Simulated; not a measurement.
# Nb2Li2P2, r2SCAN: a self-consistent calculation at fixed positions

Program: an electronic-structure code (development build), plane waves with its own PAW datasets. The cell is a known structure type with other elements put in, at an estimated volume. It was generated, and needn't be a real material.

## Input

Lengths are in Å, energies in eV and positions fractional. Keys for the starting density, mixing and convergence are left out.

```yaml
crystal:
  lattice:
    - [3.868583, 0.0, 0.0]
    - [0.0, 3.868583, 0.0]
    - [0.0, 0.0, 6.45156]
  atoms:
    - { symbol: Nb, position: [0.0, 0.0, 0.0] }
    - { symbol: Nb, position: [0.5, 0.5, 0.0] }
    - { symbol: Li, position: [0.5, 0.0, 0.659] }
    - { symbol: Li, position: [0.0, 0.5, 0.341] }
    - { symbol: P, position: [0.5, 0.0, 0.219] }
    - { symbol: P, position: [0.0, 0.5, 0.781] }
kpoints:
  mp_grid: { grid: [5, 5, 3], shift: [0.0, 0.0, 0.0] }
magnetization:
  spin_polarized: false
scf:
  occupations: { method: fermi_dirac }
  lower_state_search: "off"
hamiltonian:
  pseudopotentials: { kind: paw }
  xc: r2scan
basis:
  ecutwfc: 500
```

## Result

- Free energy: -11058.7914 eV per cell, -1843.1319 eV per atom (its zero depends on the PAW datasets)
- Energy extrapolated to zero smearing: -11058.7510 eV per cell
- Valence electrons: 42
- k-points at the start of the run: 12
- Spin: not polarised

Electrons near each atom are the smooth valence density's integral over a sphere (radii in Å: Nb 1.40, Li 1.40, P 1.39). The spheres may overlap, only waves up to 11 Å⁻¹ are summed, and the values aren't ionic charges.

| Atom | Electrons |
|---|---|
| Nb 1 | 11.99 |
| Nb 2 | 11.99 |
| Li 3 | 2.69 |
| Li 4 | 2.69 |
| P 5 | 5.16 |
| P 6 | 5.16 |

Long-wave Fourier components of the smooth valence density, as its integral over the cell times exp(-iG·r), in electrons:

| h k l | d, Å | Re | Im |
|---|---|---|---|
| 0 0 1 | 6.452 | 21.1 | 0.00 |
| 0 1 1 | 3.318 | 0.00 | -1.08 |
| 0 1 -1 | 3.318 | 0.00 | 1.08 |
| 1 0 1 | 3.318 | 0.00 | 1.08 |
| 1 0 -1 | 3.318 | 0.00 | -1.08 |
| 0 0 2 | 3.226 | 9.29 | 0.00 |
| 1 1 0 | 2.736 | 5.71 | 0.00 |
| 1 -1 0 | 2.736 | 5.71 | 0.00 |
| 1 1 1 | 2.518 | 12.2 | 0.00 |
| 1 1 -1 | 2.518 | 12.2 | 0.00 |
| 1 -1 1 | 2.518 | 12.2 | 0.00 |
| 1 -1 -1 | 2.518 | 12.2 | 0.00 |
| 0 1 2 | 2.478 | 0.00 | -3.85 |
| 0 1 -2 | 2.478 | 0.00 | 3.85 |

This state isn't known to be the ground state.
